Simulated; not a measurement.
# Sr6P8, r2SCAN: a self-consistent calculation at fixed positions

Program: an electronic-structure code (development build), plane waves with its own PAW datasets. The cell matches entry 1537249 of the Crystallography Open Database, at 0.990 times its volume per atom.

## Input

Lengths are in Å, energies in eV and positions fractional. Keys for the starting density, mixing and convergence are left out.

```yaml
crystal:
  lattice:
    - [-7.125603, 0.0, 2.909538]
    - [0.0, 0.0, 5.819076]
    - [0.0, 8.656362, 2.909538]
  atoms:
    - { symbol: Sr, position: [0.0, 0.25, 0.0] }
    - { symbol: Sr, position: [0.5, 0.5, 0.5] }
    - { symbol: P, position: [0.8376, 0.8348, 0.001] }
    - { symbol: P, position: [0.1624, 0.6734, 0.999] }
    - { symbol: P, position: [0.6624, 0.9224, 0.501] }
    - { symbol: P, position: [0.3376, 0.0858, 0.499] }
    - { symbol: Sr, position: [0.5054, 0.1616, 0.164] }
    - { symbol: Sr, position: [0.4946, 0.831, 0.836] }
    - { symbol: Sr, position: [0.9946, 0.917, 0.664] }
    - { symbol: Sr, position: [0.0054, 0.5756, 0.336] }
    - { symbol: P, position: [0.316, 0.4301, 0.8462] }
    - { symbol: P, position: [0.684, 0.5923, 0.1538] }
    - { symbol: P, position: [0.184, 0.9961, 0.3462] }
    - { symbol: P, position: [0.816, 0.5263, 0.6538] }
kpoints:
  mp_grid: { grid: [3, 4, 2], shift: [0.0, 0.5, 0.0] }
magnetization:
  spin_polarized: false
scf:
  occupations: { method: fermi_dirac }
  lower_state_search: "off"
hamiltonian:
  pseudopotentials: { kind: paw }
  xc: r2scan
basis:
  ecutwfc: 500
```

## Result

- Free energy: -27420.0745 eV per cell, -1958.5767 eV per atom (its zero depends on the PAW datasets)
- Energy extrapolated to zero smearing: -27420.0735 eV per cell
- Valence electrons: 100
- k-points at the start of the run: 12
- Spin: not polarised

Electrons near each atom are the smooth valence density's integral over a sphere (radii in Å: Sr 1.40, P 1.39). The spheres may overlap, only waves up to 11 Å⁻¹ are summed, and the values aren't ionic charges.

| Atom | Electrons |
|---|---|
| Sr 1 | 8.06 |
| Sr 2 | 8.06 |
| P 3 | 4.70 |
| P 4 | 4.71 |
| P 5 | 4.70 |
| P 6 | 4.70 |
| Sr 7 | 8.06 |
| Sr 8 | 8.06 |
| Sr 9 | 8.06 |
| Sr 10 | 8.06 |
| P 11 | 4.61 |
| P 12 | 4.61 |
| P 13 | 4.61 |
| P 14 | 4.61 |

Long-wave Fourier components of the smooth valence density, as its integral over the cell times exp(-iG·r), in electrons:

| h k l | d, Å | Re | Im |
|---|---|---|---|
| 1 0 1 | 5.502 | 3.80 | 0.00 |
| 1 0 -1 | 5.502 | 3.80 | 0.00 |
| 0 1 0 | 5.144 | -0.06 | 7.13 |
| 0 1 1 | 5.144 | -7.13 | -0.06 |
| 1 1 0 | 5.144 | -7.13 | -0.06 |
| 1 1 1 | 5.144 | -0.06 | 7.13 |
| 0 0 2 | 4.328 | 8.66 | 0.00 |
| 0 1 2 | 3.938 | -7.96 | -8.93 |
| 0 1 -1 | 3.938 | 8.93 | -7.96 |
| 1 1 2 | 3.938 | 8.93 | -7.96 |
| 1 1 -1 | 3.938 | -7.96 | -8.93 |
| 1 0 2 | 3.699 | 9.75 | 0.00 |
| 1 0 -2 | 3.699 | -9.75 | 0.00 |
| 1 -1 0 | 3.599 | 3.56 | -3.95 |

This state isn't known to be the ground state.
